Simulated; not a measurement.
# H4Nb2Fe2, r2SCAN: a self-consistent calculation at fixed positions

Program: an electronic-structure code (development build), plane waves with its own PAW datasets. The cell is a known structure type with other elements put in, at an estimated volume. It was generated, and needn't be a real material.

## Input

Lengths are in Å, energies in eV and positions fractional. Keys for the starting density, mixing and convergence are left out.

```yaml
crystal:
  lattice:
    - [4.772944, 0.0, 0.0]
    - [-0.584442, 4.725792, 0.0]
    - [0.0, 0.0, 2.874107]
  atoms:
    - { symbol: H, position: [0.0, 0.0, 0.0] }
    - { symbol: Nb, position: [0.274, 0.231, 0.5] }
    - { symbol: Nb, position: [0.726, 0.769, 0.5] }
    - { symbol: H, position: [0.5, 0.0, 0.0] }
    - { symbol: H, position: [0.0, 0.5, 0.5] }
    - { symbol: H, position: [0.5, 0.5, 0.0] }
    - { symbol: Fe, position: [0.2, 0.736, 0.0] }
    - { symbol: Fe, position: [0.8, 0.264, 0.0] }
kpoints:
  mp_grid: { grid: [4, 4, 6], shift: [0.0, 0.0, 0.0] }
magnetization:
  spin_polarized: false
scf:
  occupations: { method: tetrahedron }
  lower_state_search: "off"
hamiltonian:
  pseudopotentials: { kind: paw }
  xc: r2scan
basis:
  ecutwfc: 500
```

## Result

- Free energy: -18162.3149 eV per cell, -2270.2894 eV per atom (its zero depends on the PAW datasets)
- Valence electrons: 62
- k-points at the start of the run: 40
- Spin: not polarised

Electrons near each atom are the smooth valence density's integral over a sphere (radii in Å: H 0.66, Nb 1.40, Fe 1.40). The spheres may overlap, only waves up to 11 Å⁻¹ are summed, and the values aren't ionic charges.

| Atom | Electrons |
|---|---|
| H 1 | 0.77 |
| Nb 2 | 11.51 |
| Nb 3 | 11.51 |
| H 4 | 0.72 |
| H 5 | 0.71 |
| H 6 | 0.70 |
| Fe 7 | 16.20 |
| Fe 8 | 16.20 |

Long-wave Fourier components of the smooth valence density, as its integral over the cell times exp(-iG·r), in electrons:

| h k l | d, Å | Re | Im |
|---|---|---|---|
| 1 0 0 | 4.737 | 5.65 | 0.00 |
| 0 1 0 | 4.726 | -0.09 | 0.00 |
| 1 -1 0 | 3.572 | -8.97 | 0.00 |
| 1 1 0 | 3.157 | 7.46 | 0.00 |
| 0 0 1 | 2.874 | 10.8 | 0.00 |
| 1 0 1 | 2.457 | 6.71 | 0.00 |
| 1 0 -1 | 2.457 | 6.71 | 0.00 |
| 0 1 1 | 2.456 | -1.92 | 0.00 |
| 0 1 -1 | 2.456 | -1.92 | 0.00 |
| 2 0 0 | 2.368 | -23.3 | 0.00 |
| 0 2 0 | 2.363 | -26.8 | 0.00 |
| 1 -1 1 | 2.239 | -25.8 | 0.00 |
| 1 -1 -1 | 2.239 | -25.8 | 0.00 |
| 2 -1 0 | 2.230 | -13.2 | 0.00 |

This state isn't known to be the ground state.
